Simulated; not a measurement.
# Te6Rb2Hf2Ag2, a composed functional: a self-consistent calculation at fixed positions

Program: an electronic-structure code (development build), plane waves with its own PAW datasets. The cell is disordered. It was generated, and needn't be a real material.

## Input

Lengths are in Å, energies in eV and positions fractional. Keys for the starting density, mixing and convergence are left out.

```yaml
crystal:
  lattice:
    - [8.947691, 0.927742, 1.618554]
    - [-0.797593, 5.92127, 0.86464]
    - [-1.060482, 0.706368, 7.343631]
  atoms:
    - { symbol: Te, position: [0.135346, 0.092249, 0.266885] }
    - { symbol: Te, position: [0.288352, 0.408986, 0.946742] }
    - { symbol: Rb, position: [0.582889, 0.671722, 0.09102] }
    - { symbol: Rb, position: [0.616805, 0.287401, 0.736813] }
    - { symbol: Te, position: [0.568109, 0.97938, 0.417239] }
    - { symbol: Te, position: [0.897173, 0.011947, 0.035309] }
    - { symbol: Hf, position: [0.269546, 0.897242, 0.661575] }
    - { symbol: Hf, position: [0.881684, 0.740994, 0.495465] }
    - { symbol: Te, position: [0.008689, 0.244587, 0.657038] }
    - { symbol: Te, position: [0.099141, 0.636577, 0.182329] }
    - { symbol: Ag, position: [0.297996, 0.452171, 0.492211] }
    - { symbol: Ag, position: [0.838124, 0.279697, 0.317913] }
kpoints:
  mp_grid: { grid: [2, 3, 3], shift: [0.0, 0.0, 0.5] }
magnetization:
  spin_polarized: false
scf:
  occupations: { method: fermi_dirac }
  lower_state_search: "off"
hamiltonian:
  pseudopotentials: { kind: paw }
  xc: { exchange: r2scan, correlation: pbe }
basis:
  ecutwfc: 500
```

## Result

- Free energy: -95187.5703 eV per cell, -7932.2975 eV per atom (its zero depends on the PAW datasets)
- Energy extrapolated to zero smearing: -95187.4318 eV per cell
- Valence electrons: 204
- k-points at the start of the run: 10
- Spin: not polarised

Electrons near each atom are the smooth valence density's integral over a sphere (radii in Å: Te 1.40, Rb 1.40, Hf 1.40, Ag 1.40). The spheres may overlap, only waves up to 11 Å⁻¹ are summed, and the values aren't ionic charges.

| Atom | Electrons |
|---|---|
| Te 1 | 14.10 |
| Te 2 | 14.11 |
| Rb 3 | 7.49 |
| Rb 4 | 7.51 |
| Te 5 | 14.07 |
| Te 6 | 14.14 |
| Hf 7 | 23.52 |
| Hf 8 | 23.58 |
| Te 9 | 14.07 |
| Te 10 | 14.05 |
| Ag 11 | 17.93 |
| Ag 12 | 17.99 |

Long-wave Fourier components of the smooth valence density, as its integral over the cell times exp(-iG·r), in electrons:

| h k l | d, Å | Re | Im |
|---|---|---|---|
| 1 0 0 | 9.130 | 37.9 | -20.3 |
| 0 0 1 | 7.203 | -43.9 | -14.9 |
| 0 1 0 | 5.840 | 11.3 | -3.18 |
| 1 0 1 | 5.790 | 17.3 | -19.4 |
| 1 0 -1 | 5.529 | -25.4 | 15.3 |
| 0 1 1 | 5.231 | -7.75 | -6.36 |
| 1 -1 0 | 4.956 | 4.20 | 15.0 |
| 1 1 0 | 4.884 | 6.99 | 9.11 |
| 1 1 1 | 4.578 | 29.4 | 11.4 |
| 2 0 0 | 4.565 | -19.8 | 21.0 |
| 1 -1 -1 | 4.500 | 4.88 | 14.5 |
| 0 1 -1 | 4.061 | -5.46 | -12.0 |
| 2 0 1 | 3.941 | -3.84 | -29.8 |
| 2 0 -1 | 3.776 | 19.5 | -8.00 |

This state isn't known to be the ground state.
